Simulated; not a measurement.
# Ba8Sb16, r2SCAN: a self-consistent calculation at fixed positions

Program: an electronic-structure code (development build), plane waves with its own PAW datasets. The cell is strained, with displaced atoms. It was generated, and needn't be a real material.

## Input

Lengths are in Å, energies in eV and positions fractional. Keys for the starting density, mixing and convergence are left out.

```yaml
crystal:
  lattice:
    - [10.279664, -0.122176, 0.070892]
    - [-0.102823, 8.765009, -0.064858]
    - [3.27602, 4.274932, 9.215192]
  atoms:
    - { symbol: Ba, position: [0.057922, 0.489081, 0.302042] }
    - { symbol: Ba, position: [0.063401, 0.966015, 0.270895] }
    - { symbol: Ba, position: [0.58386, 0.941422, 0.278259] }
    - { symbol: Ba, position: [0.58379, 0.490744, 0.288351] }
    - { symbol: Ba, position: [0.430078, 0.512076, 0.70451] }
    - { symbol: Ba, position: [0.41279, 0.01222, 0.720825] }
    - { symbol: Ba, position: [0.937318, 0.004163, 0.710183] }
    - { symbol: Ba, position: [0.934166, 0.528439, 0.724509] }
    - { symbol: Sb, position: [0.381879, 0.594904, 0.053238] }
    - { symbol: Sb, position: [0.390702, 0.113173, 0.006926] }
    - { symbol: Sb, position: [0.902044, 0.121525, 0.029487] }
    - { symbol: Sb, position: [0.91425, 0.611767, 0.022621] }
    - { symbol: Sb, position: [0.096544, 0.36055, 0.999978] }
    - { symbol: Sb, position: [0.07552, 0.874633, 0.99975] }
    - { symbol: Sb, position: [0.589109, 0.85568, 0.994152] }
    - { symbol: Sb, position: [0.584822, 0.369474, 0.963792] }
    - { symbol: Sb, position: [0.205163, 0.312759, 0.613111] }
    - { symbol: Sb, position: [0.195899, 0.817326, 0.63514] }
    - { symbol: Sb, position: [0.713654, 0.816706, 0.612274] }
    - { symbol: Sb, position: [0.704011, 0.308697, 0.626278] }
    - { symbol: Sb, position: [0.27864, 0.705106, 0.404465] }
    - { symbol: Sb, position: [0.280952, 0.200032, 0.373126] }
    - { symbol: Sb, position: [0.761426, 0.163338, 0.418033] }
    - { symbol: Sb, position: [0.759358, 0.64726, 0.403103] }
kpoints:
  mp_grid: { grid: [2, 3, 2], shift: [0.5, 0.0, 0.0] }
magnetization:
  spin_polarized: false
scf:
  occupations: { method: fermi_dirac }
  lower_state_search: "off"
hamiltonian:
  pseudopotentials: { kind: paw }
  xc: r2scan
basis:
  ecutwfc: 500
```

## Result

- Free energy: -151720.3041 eV per cell, -6321.6793 eV per atom (its zero depends on the PAW datasets)
- Energy extrapolated to zero smearing: -151720.2346 eV per cell
- Valence electrons: 320
- k-points at the start of the run: 6
- Spin: not polarised

Electrons near each atom are the smooth valence density's integral over a sphere (radii in Å: Ba 1.40, Sb 1.40). The spheres may overlap, only waves up to 11 Å⁻¹ are summed, and the values aren't ionic charges.

| Atom | Electrons |
|---|---|
| Ba 1 | 7.38 |
| Ba 2 | 7.41 |
| Ba 3 | 7.40 |
| Ba 4 | 7.41 |
| Ba 5 | 7.39 |
| Ba 6 | 7.38 |
| Ba 7 | 7.39 |
| Ba 8 | 7.39 |
| Sb 9 | 13.05 |
| Sb 10 | 13.10 |
| Sb 11 | 13.17 |
| Sb 12 | 13.16 |
| Sb 13 | 13.12 |
| Sb 14 | 13.20 |
| Sb 15 | 13.10 |
| Sb 16 | 13.07 |
| Sb 17 | 13.09 |
| Sb 18 | 13.15 |
| Sb 19 | 13.11 |
| Sb 20 | 13.12 |
| Sb 21 | 13.11 |
| Sb 22 | 13.01 |
| Sb 23 | 13.13 |
| Sb 24 | 13.21 |

Long-wave Fourier components of the smooth valence density, as the integral over the cell of the density times exp(-iG·r), in electrons:

| h k l | d, Å | Re | Im |
|---|---|---|---|
| 1 0 0 | 9.648 | 2.21 | -1.24 |
| 0 0 1 | 9.224 | 10.1 | -0.15 |
| 1 0 1 | 8.234 | 2.51 | -5.80 |
| 0 1 0 | 7.960 | -1.82 | 1.92 |
| 0 1 1 | 7.870 | 6.18 | 0.29 |
| 1 -1 0 | 6.705 | 5.24 | -2.64 |
| 1 1 1 | 6.535 | -6.69 | 3.69 |
| 1 0 -1 | 5.750 | 5.75 | -5.83 |
| 1 -1 -1 | 5.740 | -5.49 | 2.64 |
| 1 1 0 | 5.697 | 0.52 | 1.31 |
| 1 -1 1 | 5.154 | 10.8 | -4.00 |
| 0 1 -1 | 5.068 | -2.21 | -4.50 |
| 2 0 1 | 5.049 | 92.8 | 10.9 |
| 1 1 2 | 5.029 | 2.17 | -3.68 |

This state isn't known to be the ground state.
